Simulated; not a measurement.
# CoCl2, PBE0: a self-consistent calculation at fixed positions

Program: an electronic-structure code (development build), plane waves with its own PAW datasets. The cell is a known structure type with other elements put in, at an estimated volume. It was generated, and needn't be a real material.

## Input

Lengths are in Å, energies in eV and positions fractional. Keys for the starting density, mixing and convergence are left out.

```yaml
crystal:
  lattice:
    - [3.664694, 0.0, 0.0]
    - [-1.832347, 3.173718, 0.0]
    - [0.0, -2.115809, 5.789669]
  atoms:
    - { symbol: Co, position: [0.0, 0.0, 0.0], spin: 3.0 }
    - { symbol: Cl, position: [0.25, 0.5, 0.75] }
    - { symbol: Cl, position: [0.75, 0.5, 0.25] }
kpoints:
  mp_grid: { grid: [6, 6, 3], shift: [0, 0, 0] }
magnetization:
  spin_polarized: true
scf:
  occupations: { method: fermi_dirac }
hamiltonian:
  pseudopotentials: { kind: paw }
  xc: pbe0
basis:
  ecutwfc: 420
```

## Result

- Free energy: -7288.5052 eV per cell, -2429.5017 eV per atom (its zero depends on the PAW datasets)
- Energy extrapolated to zero smearing: -7288.5052 eV per cell
- Valence electrons: 31
- k-points at the start of the run: 34
- Spin: collinear
- Total spin moment of the cell: about 3.0 μB

Electrons near each atom are the smooth valence density's integral over a sphere (radii in Å: Co 1.39, Cl 1.28). The spheres may overlap, only waves up to 11 Å⁻¹ are summed, and the values aren't ionic charges. The spin moments are the program's own, from other spheres that don't overlap.

| Atom | Electrons | Spin moment, μB |
|---|---|---|
| Co 1 | 15.76 | 2.74 |
| Cl 2 | 6.23 | 0.10 |
| Cl 3 | 6.23 | 0.10 |

Long-wave Fourier components of the smooth valence density, as its integral over the cell times exp(-iG·r), in electrons:

| h k l | d, Å | Re | Im |
|---|---|---|---|
| 0 0 1 | 5.790 | 15.2 | 0.00 |
| 0 1 -1 | 3.122 | 12.6 | 0.00 |
| 1 0 0 | 3.122 | 12.6 | 0.00 |
| 1 -1 0 | 3.122 | 12.6 | 0.00 |
| 1 0 -1 | 2.981 | 5.38 | 0.00 |
| 1 -1 1 | 2.981 | 5.38 | 0.00 |
| 0 1 0 | 2.981 | 5.38 | 0.00 |
| 0 0 2 | 2.895 | 5.58 | 0.00 |
| 0 1 -2 | 2.562 | 16.8 | 0.00 |
| 1 0 1 | 2.562 | 16.8 | 0.00 |
| 1 -1 -1 | 2.562 | 16.8 | 0.00 |
| 0 1 1 | 2.343 | 10.7 | 0.00 |
| 1 0 -2 | 2.343 | 10.7 | 0.00 |
| 1 -1 2 | 2.343 | 10.7 | 0.00 |

This state isn't known to be the ground state.
